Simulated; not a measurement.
# Na2As2, r2SCAN: a self-consistent calculation at fixed positions

Program: an electronic-structure code (development build), plane waves with its own PAW datasets. The cell is a known structure type with other elements put in, then strained and with its atoms displaced. It was generated, and needn't be a real material.

## Input

Lengths are in Å, energies in eV and positions fractional. Keys for the starting density, mixing and convergence are left out.

```yaml
crystal:
  lattice:
    - [0.000771, 3.650033, 0.018981]
    - [3.571662, 0.000771, 0.002022]
    - [1.782757, 1.792919, -6.201954]
  atoms:
    - { symbol: Na, position: [0.98753, 0.00961, 0.996876] }
    - { symbol: Na, position: [0.779563, 0.262354, 0.500979] }
    - { symbol: As, position: [0.48807, 0.510236, 0.016628] }
    - { symbol: As, position: [0.249447, 0.757706, 0.498547] }
kpoints:
  mp_grid: { grid: [5, 5, 3], shift: [0.0, 0.0, 0.5] }
magnetization:
  spin_polarized: false
scf:
  occupations: { method: fermi_dirac, width: 0.0702 }
  lower_state_search: "off"
hamiltonian:
  pseudopotentials: { kind: paw }
  xc: r2scan
basis:
  ecutwfc: 500
```

## Result

- Free energy: -12704.4875 eV per cell, -3176.1219 eV per atom (its zero depends on the PAW datasets)
- Energy extrapolated to zero smearing: -12704.4691 eV per cell
- Valence electrons: 48
- k-points at the start of the run: 38
- Spin: not polarised

Electrons near each atom are the smooth valence density's integral over a sphere (radii in Å: Na 1.40, As 1.40). The spheres may overlap, only waves up to 11 Å⁻¹ are summed, and the values aren't ionic charges.

| Atom | Electrons |
|---|---|
| Na 1 | 8.66 |
| Na 2 | 8.67 |
| As 3 | 13.86 |
| As 4 | 13.86 |

Long-wave Fourier components of the smooth valence density, as the integral over the cell of the density times exp(-iG·r), in electrons:

| h k l | d, Å | Re | Im |
|---|---|---|---|
| 0 0 1 | 6.212 | -0.08 | -1.33 |
| 1 0 0 | 3.512 | -2.61 | -4.35 |
| 1 0 1 | 3.492 | -5.44 | 5.07 |
| 0 1 0 | 3.434 | -3.91 | 4.20 |
| 0 1 1 | 3.432 | -3.60 | -2.38 |
| 0 0 2 | 3.106 | 34.0 | -1.78 |
| 1 0 -1 | 2.752 | -3.96 | 1.81 |
| 1 0 2 | 2.724 | -1.46 | -1.09 |
| 0 1 -1 | 2.706 | -3.04 | -3.83 |
| 0 1 2 | 2.703 | -2.90 | 5.35 |
| 1 1 1 | 2.553 | 0.18 | 1.34 |
| 1 -1 0 | 2.552 | -0.10 | 2.27 |
| 1 1 0 | 2.368 | 28.2 | -1.72 |
| 1 -1 -1 | 2.366 | 28.1 | 2.46 |

This state isn't known to be the ground state.
